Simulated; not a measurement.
# Zn2Ca4Cl2O6, r2SCAN: a self-consistent calculation at fixed positions

Program: an electronic-structure code (development build), plane waves with its own PAW datasets. The cell is a known structure type with other elements put in, then strained and with its atoms displaced. It was generated, and needn't be a real material.

## Input

Lengths are in Å, energies in eV and positions fractional. Keys for the starting density, mixing and convergence are left out.

```yaml
crystal:
  lattice:
    - [3.751902, 0.035808, -0.021487]
    - [-1.844941, 3.218794, 0.003558]
    - [-0.103081, -0.039807, 17.869259]
  atoms:
    - { symbol: Zn, position: [0.664103, 0.277883, 0.746975] }
    - { symbol: Zn, position: [0.352139, 0.591009, 0.254032] }
    - { symbol: Ca, position: [0.283276, 0.65578, 0.618185] }
    - { symbol: Ca, position: [0.651457, 0.336104, 0.114517] }
    - { symbol: Ca, position: [0.321611, 0.672027, 0.888566] }
    - { symbol: Ca, position: [0.689881, 0.395388, 0.388833] }
    - { symbol: Cl, position: [0.980739, 0.959991, 0.497992] }
    - { symbol: Cl, position: [0.006426, 0.987145, 0.994447] }
    - { symbol: O, position: [0.707043, 0.26819, 0.630846] }
    - { symbol: O, position: [0.384355, 0.630769, 0.134202] }
    - { symbol: O, position: [0.669853, 0.409467, 0.87754] }
    - { symbol: O, position: [0.348558, 0.655866, 0.365058] }
    - { symbol: O, position: [0.253767, 0.651599, 0.740482] }
    - { symbol: O, position: [0.632625, 0.266306, 0.239665] }
kpoints:
  mp_grid: { grid: [6, 6, 1], shift: [0.5, 0.5, 0.5] }
magnetization:
  spin_polarized: false
scf:
  occupations: { method: fermi_dirac, width: 0.0477 }
  lower_state_search: "off"
hamiltonian:
  pseudopotentials: { kind: paw }
  xc: r2scan
basis:
  ecutwfc: 500
```

## Result

- Free energy: -19529.1268 eV per cell, -1394.9376 eV per atom (its zero depends on the PAW datasets)
- Energy extrapolated to zero smearing: -19529.0841 eV per cell
- Valence electrons: 114
- k-points at the start of the run: 18
- Spin: not polarised

Electrons near each atom are the smooth valence density's integral over a sphere (radii in Å: Zn 1.40, Ca 1.40, Cl 1.28, O 0.95). The spheres may overlap, only waves up to 11 Å⁻¹ are summed, and the values aren't ionic charges.

| Atom | Electrons |
|---|---|
| Zn 1 | 11.33 |
| Zn 2 | 11.42 |
| Ca 3 | 9.08 |
| Ca 4 | 9.09 |
| Ca 5 | 8.86 |
| Ca 6 | 8.81 |
| Cl 7 | 6.27 |
| Cl 8 | 6.26 |
| O 9 | 5.72 |
| O 10 | 5.71 |
| O 11 | 5.65 |
| O 12 | 5.72 |
| O 13 | 5.64 |
| O 14 | 5.60 |

Long-wave Fourier components of the smooth valence density, as its integral over the cell times exp(-iG·r), in electrons:

| h k l | d, Å | Re | Im |
|---|---|---|---|
| 0 0 1 | 17.868 | -0.11 | -0.07 |
| 0 0 2 | 8.934 | -17.7 | -0.86 |
| 0 0 3 | 5.956 | 2.38 | 1.33 |
| 0 0 4 | 4.467 | -9.20 | 6.24 |
| 0 0 5 | 3.574 | -3.42 | 1.36 |
| 1 0 0 | 3.273 | -24.9 | 0.49 |
| 0 1 0 | 3.236 | -29.0 | -1.82 |
| 1 0 -1 | 3.226 | 0.11 | -7.41 |
| 1 -1 0 | 3.219 | -23.4 | 1.88 |
| 1 0 1 | 3.212 | -6.67 | 7.14 |
| 0 1 -1 | 3.187 | -3.74 | -6.56 |
| 0 1 1 | 3.182 | 2.09 | 5.00 |
| 1 -1 -1 | 3.172 | -2.28 | 10.6 |
| 1 -1 1 | 3.164 | 10.1 | -14.0 |

This state isn't known to be the ground state.
